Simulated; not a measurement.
# RuN, r2SCAN +U with spin-orbit coupling: a self-consistent calculation at fixed positions

Program: an electronic-structure code (development build), plane waves with its own PAW datasets. The cell is a known structure type with other elements put in, at an estimated volume, with no exact symmetry. It was generated, and needn't be a real material.

## Input

Lengths are in Å, energies in eV and positions fractional. Keys for the starting density, mixing and convergence are left out.

```yaml
crystal:
  lattice:
    - [0.0, 2.17461706, 2.17461706]
    - [2.17461706, 0.0, 2.17461706]
    - [2.17461706, 2.17461706, 0.0]
  atoms:
    - { symbol: Ru, position: [0.997556916, 0.021988716, 0.967607128] }
    - { symbol: "N", position: [0.518555778, 0.497813504, 0.478977094] }
kpoints:
  mp_grid: { grid: [7, 7, 7], shift: [0.0, 0.0, 0.0] }
magnetization:
  noncollinear: true
  spin_orbit: true
scf:
  occupations: { method: fermi_dirac, width: 0.0232 }
hamiltonian:
  pseudopotentials: { kind: paw_fr }
  xc: r2scan
  hubbard:
    projectors: all-electron-ortho-atomic
    sites: [{ species: Ru, l: d, u: 3.08, j: 0.46 }]
basis:
  ecutwfc: 500
```

## Result

- Free energy: -6265.1496 eV per cell, -3132.5748 eV per atom (its zero depends on the PAW datasets)
- Energy extrapolated to zero smearing: -6265.1472 eV per cell
- Valence electrons: 21
- k-points at the start of the run: 172
- Spin: spinor wavefunctions, with every site's spin moment under 0.01 μB

Electrons near each atom are the smooth valence density's integral over a sphere (radii in Å: Ru 1.40, N 1.02). The spheres may overlap, only waves up to 11 Å⁻¹ are summed, and the values aren't ionic charges.

| Atom | Electrons |
|---|---|
| Ru 1 | 15.32 |
| N 2 | 4.93 |

Eigenvalues of the Hubbard occupation matrices (spin and orbital together):

- Ru 1 4d: 0.41 0.41 0.41 0.41 0.79 0.79 0.91 0.91 0.92 0.92

Long-wave Fourier components of the smooth valence density, as the integral over the cell of the density times exp(-iG·r), in electrons:

| h k l | d, Å | Re | Im |
|---|---|---|---|
| 0 0 1 | 2.511 | 5.06 | 1.26 |
| 0 1 0 | 2.511 | 5.12 | -1.17 |
| 1 0 0 | 2.511 | 5.22 | 0.48 |
| 1 1 1 | 2.511 | 5.18 | 0.57 |
| 0 1 1 | 2.175 | 8.90 | 0.77 |
| 1 0 1 | 2.175 | 8.77 | 1.47 |
| 1 1 0 | 2.175 | 8.88 | -1.05 |
| 0 1 -1 | 1.538 | 4.27 | -1.25 |
| 1 0 -1 | 1.538 | 4.38 | -0.90 |
| 1 1 2 | 1.538 | 4.32 | 1.12 |
| 1 2 1 | 1.538 | 4.47 | -0.14 |
| 1 -1 0 | 1.538 | 4.42 | 0.36 |
| 2 1 1 | 1.538 | 4.45 | 0.22 |
| 1 2 2 | 1.311 | 1.34 | 0.20 |

A later search on this cell and these settings reached a state 155 meV per atom lower, so the state above isn't the ground state.
